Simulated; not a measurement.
# C8Sc6Os2, PBE: a self-consistent calculation at fixed positions

Program: an electronic-structure code (development build), plane waves with its own PAW datasets. The cell is a known structure type with other elements put in, at an estimated volume. It was generated, and needn't be a real material.

## Input

Lengths are in Å, energies in eV and positions fractional. Keys for the starting density, mixing and convergence are left out.

```yaml
crystal:
  lattice:
    - [5.627125, 0.0, 0.0]
    - [2.813562, -6.156928, 0.0]
    - [1.5586, 0.0, -5.406966]
  atoms:
    - { symbol: C, position: [0.2888, 0.2596, 0.9222] }
    - { symbol: C, position: [0.4516, 0.2596, 0.0778] }
    - { symbol: C, position: [0.7112, 0.7404, 0.0778] }
    - { symbol: C, position: [0.5484, 0.7404, 0.9222] }
    - { symbol: Sc, position: [0.3101, 0.3798, 0.5] }
    - { symbol: Sc, position: [0.6899, 0.6202, 0.5] }
    - { symbol: Sc, position: [0.7575, 0.0, 0.7575] }
    - { symbol: Sc, position: [0.2425, 0.0, 0.2425] }
    - { symbol: C, position: [0.0494, 0.742, 0.4205] }
    - { symbol: C, position: [0.2086, 0.742, 0.5795] }
    - { symbol: C, position: [0.9506, 0.258, 0.5795] }
    - { symbol: C, position: [0.7914, 0.258, 0.4205] }
    - { symbol: Os, position: [0.26674, 0.0, 0.73315] }
    - { symbol: Os, position: [0.73326, 0.0, 0.26685] }
    - { symbol: Sc, position: [0.18895, 0.6221, 0.0] }
    - { symbol: Sc, position: [0.81105, 0.3779, 0.0] }
kpoints:
  mp_grid: { grid: [4, 3, 4], shift: [0.5, 0.5, 0.5] }
magnetization:
  spin_polarized: false
scf:
  occupations: { method: methfessel_paxton, width: 0.0595 }
  lower_state_search: "off"
hamiltonian:
  pseudopotentials: { kind: paw }
  xc: pbe
basis:
  ecutwfc: 420
```

## Result

- Free energy: -37598.4426 eV per cell, -2349.9027 eV per atom (its zero depends on the PAW datasets)
- Energy extrapolated to zero smearing: -37598.4428 eV per cell
- Valence electrons: 130
- k-points at the start of the run: 24
- Spin: not polarised

Electrons near each atom are the smooth valence density's integral over a sphere (radii in Å: C 1.06, Sc 1.40, Os 1.40). The spheres may overlap, only waves up to 11 Å⁻¹ are summed, and the values aren't ionic charges.

| Atom | Electrons |
|---|---|
| C 1 | 4.14 |
| C 2 | 4.14 |
| C 3 | 4.14 |
| C 4 | 4.14 |
| Sc 5 | 9.88 |
| Sc 6 | 9.88 |
| Sc 7 | 9.98 |
| Sc 8 | 9.98 |
| C 9 | 4.15 |
| C 10 | 4.15 |
| C 11 | 4.15 |
| C 12 | 4.15 |
| Os 13 | 15.09 |
| Os 14 | 15.09 |
| Sc 15 | 9.85 |
| Sc 16 | 9.85 |

Long-wave Fourier components of the smooth valence density, as its integral over the cell times exp(-iG·r), in electrons:

| h k l | d, Å | Re | Im |
|---|---|---|---|
| 0 1 0 | 6.157 | 17.7 | 0.00 |
| 0 0 1 | 5.407 | -1.91 | 0.00 |
| 1 0 0 | 4.951 | -1.70 | 0.00 |
| 1 1 0 | 4.951 | -1.70 | 0.00 |
| 1 0 1 | 4.224 | 10.7 | 0.00 |
| 1 1 1 | 4.224 | 10.7 | 0.00 |
| 0 1 1 | 4.063 | -1.69 | 0.00 |
| 0 1 -1 | 4.063 | -1.69 | 0.00 |
| 1 2 0 | 3.269 | -1.48 | 0.00 |
| 1 -1 0 | 3.269 | -1.48 | 0.00 |
| 1 0 -1 | 3.262 | -9.53 | 0.00 |
| 1 1 -1 | 3.262 | -9.53 | 0.00 |
| 0 2 0 | 3.079 | 13.9 | 0.00 |
| 1 2 1 | 3.031 | -10.0 | 0.00 |

This state isn't known to be the ground state.
